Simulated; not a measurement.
# Na2H2, PBE: a self-consistent calculation at fixed positions

Program: an electronic-structure code (development build), plane waves with its own PAW datasets. The cell is disordered. It was generated, and needn't be a real material.

## Input

Lengths are in Å, energies in eV and positions fractional. Keys for the starting density, mixing and convergence are left out.

```yaml
crystal:
  lattice:
    - [4.047522, -0.119068, 0.111605]
    - [0.293959, 4.166093, -0.07956]
    - [1.289185, 0.23411, 3.911413]
  atoms:
    - { symbol: Na, position: [0.164306, 0.405795, 0.319603] }
    - { symbol: Na, position: [0.590608, 0.921562, 0.763328] }
    - { symbol: H, position: [0.740243, 0.522793, 0.086689] }
    - { symbol: H, position: [0.576519, 0.434148, 0.56848] }
kpoints:
  mp_grid: { grid: [5, 4, 5], shift: [0.0, 0.0, 0.5] }
magnetization:
  spin_polarized: false
scf:
  occupations: { method: fermi_dirac }
  lower_state_search: "off"
hamiltonian:
  pseudopotentials: { kind: paw }
  xc: pbe
basis:
  ecutwfc: 420
```

## Result

- Free energy: -3003.4474 eV per cell, -750.8619 eV per atom (its zero depends on the PAW datasets)
- Energy extrapolated to zero smearing: -3003.4389 eV per cell
- Valence electrons: 20
- k-points at the start of the run: 51
- Spin: not polarised

Electrons near each atom are the smooth valence density's integral over a sphere (radii in Å: Na 1.40, H 0.66). The spheres may overlap, only waves up to 11 Å⁻¹ are summed, and the values aren't ionic charges.

| Atom | Electrons |
|---|---|
| Na 1 | 8.28 |
| Na 2 | 8.29 |
| H 3 | 0.58 |
| H 4 | 0.61 |

Long-wave Fourier components of the smooth valence density, as its integral over the cell times exp(-iG·r), in electrons:

| h k l | d, Å | Re | Im |
|---|---|---|---|
| 0 1 0 | 4.169 | -1.55 | -0.90 |
| 0 0 1 | 3.879 | -2.45 | 0.70 |
| 1 0 0 | 3.813 | -3.28 | -0.91 |
| 1 0 1 | 3.335 | -10.1 | -6.11 |
| 0 1 1 | 2.913 | -3.42 | 13.0 |
| 1 1 0 | 2.844 | -11.8 | 2.59 |
| 1 -1 0 | 2.784 | -2.18 | 10.8 |
| 0 1 -1 | 2.772 | 8.79 | -8.33 |
| 1 1 1 | 2.686 | 2.84 | -2.42 |
| 1 -1 1 | 2.529 | -0.45 | -5.43 |
| 1 0 -1 | 2.354 | 6.39 | 10.7 |
| 0 2 0 | 2.084 | 5.81 | 9.90 |
| 1 -1 -1 | 2.065 | -0.65 | 0.89 |
| 1 1 -1 | 2.035 | -0.28 | -0.58 |

This state isn't known to be the ground state.
